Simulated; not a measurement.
# Ba2I2F2, PBE: a self-consistent calculation at fixed positions

Program: an electronic-structure code (development build), plane waves with its own PAW datasets. The cell is strained, with displaced atoms. It was generated, and needn't be a real material.

## Input

Lengths are in Å, energies in eV and positions fractional. Keys for the starting density, mixing and convergence are left out.

```yaml
crystal:
  lattice:
    - [4.611285, 0.021831, -0.007431]
    - [0.021831, 4.818282, -0.118578]
    - [-0.012713, -0.202862, 8.01261]
  atoms:
    - { symbol: Ba, position: [0.260647, 0.245683, 0.140885] }
    - { symbol: Ba, position: [0.745176, 0.797596, 0.789442] }
    - { symbol: I, position: [0.269741, 0.225598, 0.642675] }
    - { symbol: I, position: [0.677371, 0.725612, 0.329771] }
    - { symbol: F, position: [0.769558, 0.1732, 0.965115] }
    - { symbol: F, position: [0.314437, 0.707308, 0.008869] }
kpoints:
  mp_grid: { grid: [4, 4, 3], shift: [0.5, 0.0, 0.0] }
magnetization:
  spin_polarized: false
scf:
  occupations: { method: fermi_dirac }
  lower_state_search: "off"
hamiltonian:
  pseudopotentials: { kind: paw }
  xc: pbe
basis:
  ecutwfc: 420
```

## Result

- Free energy: -28552.5822 eV per cell, -4758.7637 eV per atom (its zero depends on the PAW datasets)
- Energy extrapolated to zero smearing: -28552.5822 eV per cell
- Valence electrons: 68
- k-points at the start of the run: 24
- Spin: not polarised

Electrons near each atom are the smooth valence density's integral over a sphere (radii in Å: Ba 1.40, I 1.40, F 0.96). The spheres may overlap, only waves up to 11 Å⁻¹ are summed, and the values aren't ionic charges.

| Atom | Electrons |
|---|---|
| Ba 1 | 7.34 |
| Ba 2 | 7.42 |
| I 3 | 15.17 |
| I 4 | 15.16 |
| F 5 | 6.73 |
| F 6 | 6.69 |

Long-wave Fourier components of the smooth valence density, as the integral over the cell of the density times exp(-iG·r), in electrons:

| h k l | d, Å | Re | Im |
|---|---|---|---|
| 0 0 1 | 8.005 | 3.39 | 1.20 |
| 0 1 0 | 4.814 | 3.28 | 0.31 |
| 1 0 0 | 4.611 | -9.94 | -0.78 |
| 0 1 -1 | 4.219 | -12.0 | -5.19 |
| 0 1 1 | 4.037 | 14.6 | 5.62 |
| 0 0 2 | 4.003 | -3.32 | -2.33 |
| 1 0 -1 | 4.001 | -7.21 | -3.44 |
| 1 0 1 | 3.991 | 10.5 | 4.66 |
| 1 1 0 | 3.345 | -17.0 | -4.16 |
| 1 -1 0 | 3.315 | 19.7 | 8.13 |
| 0 1 -2 | 3.156 | 22.1 | -3.59 |
| 1 1 -1 | 3.128 | 24.6 | 5.05 |
| 1 -1 1 | 3.098 | -13.7 | 5.95 |
| 1 1 1 | 3.047 | 11.8 | 4.08 |

This state isn't known to be the ground state.
